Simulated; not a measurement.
# I2O2Br2, r2SCAN: a self-consistent calculation at fixed positions

Program: an electronic-structure code (development build), plane waves with its own PAW datasets. The cell is strained, with displaced atoms. It was generated, and needn't be a real material.

## Input

Lengths are in Å, energies in eV and positions fractional. Keys for the starting density, mixing and convergence are left out.

```yaml
crystal:
  lattice:
    - [4.01161, 3.3e-05, 0.000156]
    - [2.9e-05, 3.577693, -1.0e-06]
    - [0.000334, -1.0e-06, 8.569702]
  atoms:
    - { symbol: I, position: [0.975649, 0.47281, 0.100928] }
    - { symbol: I, position: [0.506653, 0.008893, 0.878182] }
    - { symbol: O, position: [0.012424, 0.967272, 0.948953] }
    - { symbol: O, position: [0.532651, 0.501131, 0.002029] }
    - { symbol: Br, position: [0.011257, 0.986445, 0.31558] }
    - { symbol: Br, position: [0.469993, 0.510107, 0.644354] }
kpoints:
  mp_grid: { grid: [5, 5, 2], shift: [0.5, 0.5, 0.5] }
magnetization:
  spin_polarized: false
scf:
  occupations: { method: fermi_dirac, width: 0.0223 }
  lower_state_search: "off"
hamiltonian:
  pseudopotentials: { kind: paw }
  xc: r2scan
basis:
  ecutwfc: 500
```

## Result

- Free energy: -21766.2841 eV per cell, -3627.7140 eV per atom (its zero depends on the PAW datasets)
- Energy extrapolated to zero smearing: -21766.2806 eV per cell
- Valence electrons: 60
- k-points at the start of the run: 25
- Spin: not polarised

Electrons near each atom are the smooth valence density's integral over a sphere (radii in Å: I 1.40, O 0.95, Br 1.40). The spheres may overlap, only waves up to 11 Å⁻¹ are summed, and the values aren't ionic charges.

| Atom | Electrons |
|---|---|
| I 1 | 15.39 |
| I 2 | 15.38 |
| O 3 | 5.77 |
| O 4 | 5.85 |
| Br 5 | 6.19 |
| Br 6 | 6.14 |

Long-wave Fourier components of the smooth valence density, as its integral over the cell times exp(-iG·r), in electrons:

| h k l | d, Å | Re | Im |
|---|---|---|---|
| 0 0 1 | 8.570 | 28.7 | 2.52 |
| 0 0 2 | 4.285 | 9.35 | 2.32 |
| 1 0 0 | 4.012 | 0.01 | 1.91 |
| 1 0 1 | 3.633 | 2.73 | -16.6 |
| 1 0 -1 | 3.633 | 0.34 | 22.4 |
| 0 1 0 | 3.578 | -0.02 | -1.01 |
| 0 1 -1 | 3.301 | 0.48 | -10.8 |
| 0 1 1 | 3.301 | -1.28 | 8.30 |
| 1 0 2 | 2.929 | 1.43 | -10.5 |
| 1 0 -2 | 2.928 | -0.38 | 13.0 |
| 0 0 3 | 2.857 | 2.14 | 3.34 |
| 0 1 -2 | 2.746 | -2.77 | -24.5 |
| 0 1 2 | 2.746 | -5.76 | 24.6 |
| 1 1 0 | 2.670 | -5.11 | -2.02 |

This state isn't known to be the ground state.
